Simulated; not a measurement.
# Au2C6Cs2, PBE0: a self-consistent calculation at fixed positions

Program: an electronic-structure code (development build), plane waves with its own PAW datasets. The cell is a known structure type with other elements put in, at an estimated volume. It was generated, and needn't be a real material.

## Input

Lengths are in Å, energies in eV and positions fractional. Keys for the starting density, mixing and convergence are left out.

```yaml
crystal:
  lattice:
    - [0.0, 6.299854, 0.0]
    - [6.299854, 0.0, 0.0]
    - [3.149927, 3.149927, -4.590558]
  atoms:
    - { symbol: Au, position: [0.0, 0.0, 0.0] }
    - { symbol: Au, position: [0.5, 0.5, 0.0] }
    - { symbol: C, position: [0.222, 0.222, 0.0] }
    - { symbol: C, position: [0.222, 0.778, 0.0] }
    - { symbol: C, position: [0.778, 0.778, 0.0] }
    - { symbol: C, position: [0.778, 0.222, 0.0] }
    - { symbol: C, position: [0.7122, 0.7122, 0.5756] }
    - { symbol: C, position: [0.2878, 0.2878, 0.4244] }
    - { symbol: Cs, position: [0.75, 0.25, 0.5] }
    - { symbol: Cs, position: [0.25, 0.75, 0.5] }
kpoints:
  mp_grid: { grid: [2, 2, 3], shift: [0, 0, 0] }
magnetization:
  spin_polarized: false
scf:
  occupations: { method: fermi_dirac, width: 0.052 }
hamiltonian:
  pseudopotentials: { kind: paw }
  xc: pbe0
basis:
  ecutwfc: 420
```

## Result

The hybrid ran on the mesh above. Its free energy and density were then corrected to a 4×4×4 mesh, by adding the change that a PBE run showed between the two meshes.

- Free energy: -39118.7241 eV per cell, -3911.8724 eV per atom (its zero depends on the PAW datasets)
- Valence electrons: 80
- k-points at the start of the run: 6
- Spin: not polarised

Electrons near each atom are the smooth valence density's integral over a sphere (radii in Å: Au 1.40, C 1.06, Cs 1.40). The spheres may overlap, only waves up to 11 Å⁻¹ are summed, and the values aren't ionic charges.

| Atom | Electrons |
|---|---|
| Au 1 | 18.57 |
| Au 2 | 18.16 |
| C 3 | 3.33 |
| C 4 | 3.33 |
| C 5 | 3.33 |
| C 6 | 3.33 |
| C 7 | 3.37 |
| C 8 | 3.37 |
| Cs 9 | 6.71 |
| Cs 10 | 6.71 |

Long-wave Fourier components of the smooth valence density, as its integral over the cell times exp(-iG·r), in electrons:

| h k l | d, Å | Re | Im |
|---|---|---|---|
| 0 1 0 | 5.195 | 0.69 | 0.00 |
| 0 1 1 | 5.195 | 0.69 | 0.00 |
| 1 0 0 | 5.195 | 0.69 | 0.00 |
| 1 0 1 | 5.195 | 0.69 | 0.00 |
| 0 0 1 | 4.591 | 26.3 | 0.00 |
| 1 1 1 | 4.455 | 25.8 | 0.00 |
| 1 -1 0 | 4.455 | 25.8 | 0.00 |
| 1 1 0 | 3.197 | 27.1 | 0.00 |
| 1 1 2 | 3.197 | 27.1 | 0.00 |
| 1 -1 1 | 3.197 | 27.1 | 0.00 |
| 1 -1 -1 | 3.197 | 27.1 | 0.00 |
| 0 2 1 | 3.150 | 26.6 | 0.00 |
| 2 0 1 | 3.150 | 26.6 | 0.00 |
| 0 1 2 | 2.753 | 3.86 | 0.00 |

This state isn't known to be the ground state.
